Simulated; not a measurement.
# La4Co4O6Se4, PBE: a self-consistent calculation at fixed positions

Program: an electronic-structure code (development build), plane waves with its own PAW datasets. The cell is a slab in vacuum. It was generated, and needn't be a real material.

## Input

Lengths are in Å, energies in eV and positions fractional. Keys for the starting density, mixing and convergence are left out.

```yaml
crystal:
  lattice:
    - [4.11255, 0.0, 0.0]
    - [0.103907, -3.984006, 0.0]
    - [0.0, 0.0, 28.981137]
  atoms:
    - { symbol: La, position: [0.987424, 0.003711, 0.175999] }
    - { symbol: La, position: [0.567957, 0.38263, 0.506162] }
    - { symbol: La, position: [0.46223, 0.496487, 0.092371] }
    - { symbol: La, position: [0.062572, 0.930062, 0.417829] }
    - { symbol: Co, position: [0.487016, 0.961121, 0.295572] }
    - { symbol: Co, position: [0.098261, 0.350843, 0.62665] }
    - { symbol: Co, position: [0.99398, 0.455628, 0.297383] }
    - { symbol: Co, position: [0.542094, 0.860641, 0.622951] }
    - { symbol: O, position: [0.450162, 0.004636, 0.13473] }
    - { symbol: O, position: [0.017098, 0.379696, 0.457024] }
    - { symbol: O, position: [0.974866, 0.494354, 0.133502] }
    - { symbol: O, position: [0.546674, 0.90766, 0.464001] }
    - { symbol: O, position: [0.974978, 0.983218, 0.296502] }
    - { symbol: O, position: [0.540394, 0.363859, 0.627989] }
    - { symbol: Se, position: [0.469016, 0.502719, 0.238457] }
    - { symbol: Se, position: [0.074331, 0.906016, 0.567327] }
    - { symbol: Se, position: [0.964575, 0.044849, 0.029205] }
    - { symbol: Se, position: [0.517157, 0.397919, 0.356777] }
kpoints:
  mp_grid: { grid: [5, 5, 1], shift: [0.5, 0.0, 0.0] }
magnetization:
  spin_polarized: false
scf:
  occupations: { method: fermi_dirac }
  lower_state_search: "off"
hamiltonian:
  pseudopotentials: { kind: paw }
  xc: pbe
basis:
  ecutwfc: 420
```

## Result

- Free energy: -70800.0899 eV per cell, -3933.3383 eV per atom (its zero depends on the PAW datasets)
- Energy extrapolated to zero smearing: -70799.7408 eV per cell
- Valence electrons: 212
- k-points at the start of the run: 13
- Spin: not polarised

Electrons near each atom are the smooth valence density's integral over a sphere (radii in Å: La 1.40, Co 1.39, O 0.95, Se 1.40). The spheres may overlap, only waves up to 11 Å⁻¹ are summed, and the values aren't ionic charges.

| Atom | Electrons |
|---|---|
| La 1 | 8.31 |
| La 2 | 8.26 |
| La 3 | 8.28 |
| La 4 | 8.34 |
| Co 5 | 16.56 |
| Co 6 | 16.62 |
| Co 7 | 16.62 |
| Co 8 | 16.51 |
| O 9 | 5.73 |
| O 10 | 5.73 |
| O 11 | 5.72 |
| O 12 | 5.71 |
| O 13 | 5.61 |
| O 14 | 5.61 |
| Se 15 | 15.05 |
| Se 16 | 15.06 |
| Se 17 | 14.76 |
| Se 18 | 15.05 |

Long-wave Fourier components of the smooth valence density, as its integral over the cell times exp(-iG·r), in electrons:

| h k l | d, Å | Re | Im |
|---|---|---|---|
| 0 0 1 | 28.981 | -57.1 | -67.1 |
| 0 0 2 | 14.491 | -4.24 | -37.9 |
| 0 0 3 | 9.660 | 36.9 | 35.7 |
| 0 0 4 | 7.245 | -21.7 | -40.6 |
| 0 0 5 | 5.796 | 1.29 | -28.2 |
| 0 0 6 | 4.830 | 2.24 | 53.4 |
| 0 0 7 | 4.140 | 11.2 | -40.8 |
| 1 0 0 | 4.111 | -2.70 | -7.76 |
| 1 0 1 | 4.070 | 12.9 | 15.9 |
| 1 0 -1 | 4.070 | 8.88 | -3.38 |
| 0 1 0 | 3.984 | 4.09 | -11.0 |
| 1 0 2 | 3.955 | 13.2 | -4.98 |
| 1 0 -2 | 3.955 | 29.6 | 9.88 |
| 0 1 1 | 3.947 | -0.33 | 10.5 |

This state isn't known to be the ground state.
